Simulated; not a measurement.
# C4ONH4, r2SCAN: a self-consistent calculation at fixed positions

Program: an electronic-structure code (development build), plane waves with its own PAW datasets. The system is an isolated atom, molecule or cluster in a periodic box.

## Input

Lengths are in Å, energies in eV and positions fractional. Keys for the starting density, mixing and convergence are left out.

```yaml
crystal:
  lattice:
    - [11.495827, 0.0, 0.0]
    - [0.0, 10.916702, 0.0]
    - [0.0, 0.0, 11.526583]
  atoms:
    - { symbol: C, position: [0.425039437, 0.386535599, 0.399026318] }
    - { symbol: O, position: [0.410830394, 0.355564587, 0.516554566] }
    - { symbol: C, position: [0.385266644, 0.455991594, 0.579735852], spin: 1.0 }
    - { symbol: C, position: [0.486084567, 0.539546256, 0.59089697] }
    - { symbol: C, position: [0.583217381, 0.591863906, 0.61829012] }
    - { symbol: "N", position: [0.518796071, 0.421962187, 0.364617997] }
    - { symbol: H, position: [0.35347749, 0.372531061, 0.337149508] }
    - { symbol: H, position: [0.342958361, 0.439092388, 0.662850492] }
    - { symbol: H, position: [0.657041639, 0.644435413, 0.635254444] }
    - { symbol: H, position: [0.593764048, 0.426435524, 0.425588133] }
kpoints:
  mp_grid: { grid: [1, 1, 1], shift: [0.0, 0.0, 0.0] }
magnetization:
  spin_polarized: true
scf:
  occupations: { method: gaussian, width: 0.1208 }
hamiltonian:
  pseudopotentials: { kind: paw }
  xc: r2scan
basis:
  ecutwfc: 500
```

## Result

- Free energy: -2017.3448 eV per cell, -201.7345 eV per atom (its zero depends on the PAW datasets)
- Energy extrapolated to zero smearing: -2017.3448 eV per cell
- Valence electrons: 31
- k-points at the start of the run: 1
- Spin: collinear
- Total spin moment of the cell: about 1.0 μB

Electrons near each atom are the smooth valence density's integral over a sphere (radii in Å: C 1.06, O 0.95, N 1.02, H 0.66). The spheres may overlap, only waves up to 11 Å⁻¹ are summed, and the values aren't ionic charges. The spin moments are the program's own, from other spheres that don't overlap.

| Atom | Electrons | Spin moment, μB |
|---|---|---|
| C 1 | 5.17 | 0.01 |
| O 2 | 6.05 | 0.07 |
| C 3 | 4.65 | 0.15 |
| C 4 | 4.35 | -0.06 |
| C 5 | 4.29 | 0.07 |
| N 6 | 5.45 | 0.00 |
| H 7 | 0.86 | 0.00 |
| H 8 | 0.87 | -0.01 |
| H 9 | 0.89 | 0.00 |
| H 10 | 0.79 | 0.00 |

Long-wave Fourier components of the smooth valence density, as its integral over the cell times exp(-iG·r), in electrons:

| h k l | d, Å | Re | Im |
|---|---|---|---|
| 0 0 1 | 11.527 | -24.0 | 1.43 |
| 1 0 0 | 11.496 | -25.9 | -5.43 |
| 0 1 0 | 10.917 | -24.4 | -8.09 |
| 1 0 1 | 8.140 | 19.7 | 4.47 |
| 1 0 -1 | 8.140 | 20.4 | 5.41 |
| 0 1 1 | 7.926 | 13.7 | 5.42 |
| 0 1 -1 | 7.926 | 23.6 | 8.37 |
| 1 1 0 | 7.916 | 14.6 | 10.7 |
| 1 -1 0 | 7.916 | 26.3 | -2.81 |
| 1 1 1 | 6.525 | -6.66 | -9.69 |
| 1 1 -1 | 6.525 | -15.1 | -8.84 |
| 1 -1 1 | 6.525 | -24.9 | 3.89 |
| 1 -1 -1 | 6.525 | -16.0 | 0.53 |
| 0 0 2 | 5.763 | 8.85 | -3.11 |

This state isn't known to be the ground state.
